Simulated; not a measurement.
# Tb3InNSn4Ce2Rh2, r2SCAN: a self-consistent calculation at fixed positions

Program: an electronic-structure code (development build), plane waves with its own PAW datasets. The cell is a stack of two films. It was generated, and needn't be a real material.

## Input

Lengths are in Å, energies in eV and positions fractional. Keys for the starting density, mixing and convergence are left out.

```yaml
crystal:
  lattice:
    - [4.762053, -0.051996, 0.075091]
    - [0.051765, -4.703706, 0.013349]
    - [0.232016, -0.041431, 14.3572]
  atoms:
    - { symbol: Tb, position: [0.123955, 0.154652, 0.090525] }
    - { symbol: Tb, position: [0.136234, 0.644417, 0.259236] }
    - { symbol: Tb, position: [0.614746, 0.150978, 0.265561] }
    - { symbol: In, position: [0.632216, 0.640174, 0.092485] }
    - { symbol: "N", position: [0.114353, 0.119608, 0.267137] }
    - { symbol: Sn, position: [0.675945, 0.119956, 0.607188] }
    - { symbol: Sn, position: [0.685397, 0.630245, 0.50347] }
    - { symbol: Ce, position: [0.169118, 0.127639, 0.423903] }
    - { symbol: Ce, position: [0.171931, 0.619393, 0.682952] }
    - { symbol: Sn, position: [0.180427, 0.127563, 0.846537] }
    - { symbol: Sn, position: [0.675703, 0.616424, 0.83844] }
    - { symbol: Rh, position: [0.673524, 0.117862, 0.763718] }
    - { symbol: Rh, position: [0.183733, 0.620354, 0.92598] }
kpoints:
  mp_grid: { grid: [4, 4, 2], shift: [0.5, 0.5, 0.0] }
magnetization:
  spin_polarized: false
scf:
  occupations: { method: fermi_dirac, width: 0.1283 }
  lower_state_search: standard
hamiltonian:
  pseudopotentials: { kind: paw }
  xc: r2scan
basis:
  ecutwfc: 500
```

## Result

- Free energy: -86022.2762 eV per cell, -6617.0982 eV per atom (its zero depends on the PAW datasets)
- Energy extrapolated to zero smearing: -86021.6164 eV per cell
- Valence electrons: 189
- k-points at the start of the run: 16
- Spin: not polarised

Electrons near each atom are the smooth valence density's integral over a sphere (radii in Å: Tb 1.40, In 1.40, N 1.02, Sn 1.40, Ce 1.40, Rh 1.40). The spheres may overlap, only waves up to 11 Å⁻¹ are summed, and the values aren't ionic charges.

| Atom | Electrons |
|---|---|
| Tb 1 | 16.75 |
| Tb 2 | 17.00 |
| Tb 3 | 16.97 |
| In 4 | 11.47 |
| N 5 | 4.98 |
| Sn 6 | 12.63 |
| Sn 7 | 12.32 |
| Ce 8 | 9.42 |
| Ce 9 | 9.25 |
| Sn 10 | 12.44 |
| Sn 11 | 12.43 |
| Rh 12 | 16.71 |
| Rh 13 | 16.30 |

Long-wave Fourier components of the smooth valence density, as its integral over the cell times exp(-iG·r), in electrons:

| h k l | d, Å | Re | Im |
|---|---|---|---|
| 0 0 1 | 14.352 | 14.9 | 2.11 |
| 0 0 2 | 7.176 | -28.1 | 6.22 |
| 0 0 3 | 4.784 | -18.0 | 12.8 |
| 1 0 0 | 4.759 | 2.75 | -1.73 |
| 0 1 0 | 4.703 | 4.51 | -8.07 |
| 1 0 1 | 4.561 | -4.51 | -31.7 |
| 0 1 1 | 4.476 | -11.2 | 3.40 |
| 1 0 -1 | 4.475 | 26.7 | -12.5 |
| 0 1 -1 | 4.462 | -5.18 | 5.89 |
| 1 0 2 | 4.026 | 19.5 | -0.20 |
| 0 1 2 | 3.943 | -21.4 | 8.64 |
| 0 1 -2 | 3.924 | -8.78 | 20.5 |
| 1 0 -2 | 3.909 | -10.8 | -9.19 |
| 0 0 4 | 3.588 | 7.58 | -25.3 |

This state isn't known to be the ground state.
